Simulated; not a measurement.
# ZnSe4Al2, a composed functional: a self-consistent calculation at fixed positions

Program: an electronic-structure code (development build), plane waves with its own PAW datasets. The cell is a crystal's, with a point defect. It was generated, and needn't be a real material.

## Input

Lengths are in Å, energies in eV and positions fractional. Keys for the starting density, mixing and convergence are left out.

```yaml
crystal:
  lattice:
    - [-0.015977, 5.38919, 0.018253]
    - [5.387492, -0.015977, 0.009078]
    - [2.676767, 2.668529, -5.398107]
  atoms:
    - { symbol: Zn, position: [0.03207, 0.033462, 0.9639] }
    - { symbol: Se, position: [0.761971, 0.26579, 0.498819] }
    - { symbol: Al, position: [0.407603, 0.424444, 0.727223] }
    - { symbol: Se, position: [0.605645, 0.127989, 0.274296] }
    - { symbol: Se, position: [0.87091, 0.887467, 0.726619] }
    - { symbol: Se, position: [0.140099, 0.627852, 0.255803] }
    - { symbol: Al, position: [0.491071, 0.504057, 0.00097] }
kpoints:
  mp_grid: { grid: [4, 4, 4], shift: [0.0, 0.0, 0.0] }
magnetization:
  spin_polarized: false
scf:
  occupations: { method: tetrahedron }
  lower_state_search: "off"
hamiltonian:
  pseudopotentials: { kind: paw }
  xc: { exchange: r2scan, correlation: pbe }
total_charge: -1
basis:
  ecutwfc: 500
```

## Result

- Free energy: -26305.8147 eV per cell, -3757.9735 eV per atom (its zero depends on the PAW datasets)
- Valence electrons: 83
- k-points at the start of the run: 36
- Spin: not polarised

Electrons near each atom are the smooth valence density's integral over a sphere (radii in Å: Zn 1.40, Se 1.40, Al 1.40). The spheres may overlap, only waves up to 11 Å⁻¹ are summed, and the values aren't ionic charges.

| Atom | Electrons |
|---|---|
| Zn 1 | 11.41 |
| Se 2 | 15.57 |
| Al 3 | 2.44 |
| Se 4 | 15.28 |
| Se 5 | 15.42 |
| Se 6 | 15.36 |
| Al 7 | 2.59 |

Long-wave Fourier components of the smooth valence density, as its integral over the cell times exp(-iG·r), in electrons:

| h k l | d, Å | Re | Im |
|---|---|---|---|
| 0 0 1 | 5.412 | -6.72 | -9.78 |
| 1 0 0 | 4.837 | 15.4 | 18.0 |
| 0 1 0 | 4.830 | 16.0 | -7.43 |
| 0 1 1 | 4.816 | -0.37 | 22.3 |
| 1 0 1 | 4.811 | -3.17 | -5.59 |
| 1 -1 0 | 3.821 | -13.0 | 0.37 |
| 1 1 1 | 3.799 | 9.47 | -2.93 |
| 1 -1 -1 | 3.125 | 22.4 | -35.5 |
| 1 1 0 | 3.120 | 20.3 | 28.5 |
| 1 -1 1 | 3.118 | 18.6 | 36.4 |
| 1 1 2 | 3.099 | 18.2 | -34.5 |
| 1 0 -1 | 3.007 | 15.5 | -24.7 |
| 0 1 -1 | 3.002 | 12.8 | -0.85 |
| 0 1 2 | 2.993 | 3.48 | -16.2 |

This state isn't known to be the ground state.
